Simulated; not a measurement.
# SeRb2Cl6, PBEsol: a self-consistent calculation at fixed positions

Program: an electronic-structure code (development build), plane waves with its own PAW datasets. The cell is strained, with displaced atoms. It was generated, and needn't be a real material. It carries a charge of -1 e.

## Input

Lengths are in Å, energies in eV and positions fractional. Keys for the starting density, mixing and convergence are left out.

```yaml
crystal:
  lattice:
    - [0.002265, 4.991034, 5.131947]
    - [4.917701, 0.093244, 5.040968]
    - [4.918235, 4.900588, 0.092711]
  atoms:
    - { symbol: Se, position: [0.021624, 0.930568, 0.033015], spin: 0.1111 }
    - { symbol: Rb, position: [0.279736, 0.175115, 0.301152], spin: 0.1111 }
    - { symbol: Rb, position: [0.777332, 0.766288, 0.711093], spin: 0.1111 }
    - { symbol: Cl, position: [0.759366, 0.260328, 0.225595], spin: 0.1111 }
    - { symbol: Cl, position: [0.275239, 0.71885, 0.261552], spin: 0.1111 }
    - { symbol: Cl, position: [0.271524, 0.728021, 0.792979], spin: 0.1111 }
    - { symbol: Cl, position: [0.751553, 0.229007, 0.777731], spin: 0.1111 }
    - { symbol: Cl, position: [0.259368, 0.237308, 0.747014], spin: 0.1111 }
    - { symbol: Cl, position: [0.725887, 0.804897, 0.237687], spin: 0.1111 }
kpoints:
  mp_grid: { grid: [3, 3, 3], shift: [0.0, 0.5, 0.0] }
magnetization:
  spin_polarized: true
scf:
  occupations: { method: fermi_dirac, width: 0.0301 }
hamiltonian:
  pseudopotentials: { kind: paw }
  xc: pbesol
basis:
  ecutwfc: 420
total_charge: -1.0
```

## Result

- Free energy: -18226.7838 eV per cell, -2025.1982 eV per atom (its zero depends on the PAW datasets)
- Energy extrapolated to zero smearing: -18226.7773 eV per cell
- Valence electrons: 77
- k-points at the start of the run: 14
- Spin: collinear, with every site's spin moment under 0.01 μB

Electrons near each atom are the smooth valence density's integral over a sphere (radii in Å: Se 1.40, Rb 1.40, Cl 1.28). The spheres may overlap, only waves up to 11 Å⁻¹ are summed, and the values aren't ionic charges.

| Atom | Electrons |
|---|---|
| Se 1 | 15.13 |
| Rb 2 | 7.49 |
| Rb 3 | 7.47 |
| Cl 4 | 6.19 |
| Cl 5 | 6.21 |
| Cl 6 | 6.28 |
| Cl 7 | 6.20 |
| Cl 8 | 6.19 |
| Cl 9 | 6.30 |

Long-wave Fourier components of the smooth valence density, as the integral over the cell of the density times exp(-iG·r), in electrons:

| h k l | d, Å | Re | Im |
|---|---|---|---|
| 1 1 1 | 5.788 | 16.7 | 0.84 |
| 1 0 0 | 5.784 | 11.2 | -1.76 |
| 0 0 1 | 5.647 | 13.1 | -2.84 |
| 0 1 0 | 5.646 | 17.3 | 5.76 |
| 1 1 0 | 5.037 | 11.5 | 5.06 |
| 0 1 1 | 4.917 | 11.2 | 0.94 |
| 1 0 1 | 4.897 | 11.2 | -0.20 |
| 2 1 1 | 3.578 | 12.7 | -3.45 |
| 1 2 1 | 3.519 | 11.4 | 10.4 |
| 1 0 -1 | 3.518 | 12.7 | 0.15 |
| 1 1 2 | 3.471 | 13.3 | 0.84 |
| 1 -1 0 | 3.469 | 9.97 | -5.12 |
| 0 1 -1 | 3.448 | 9.04 | 8.58 |
| 2 2 1 | 3.055 | 11.3 | 4.13 |

This state isn't known to be the ground state.
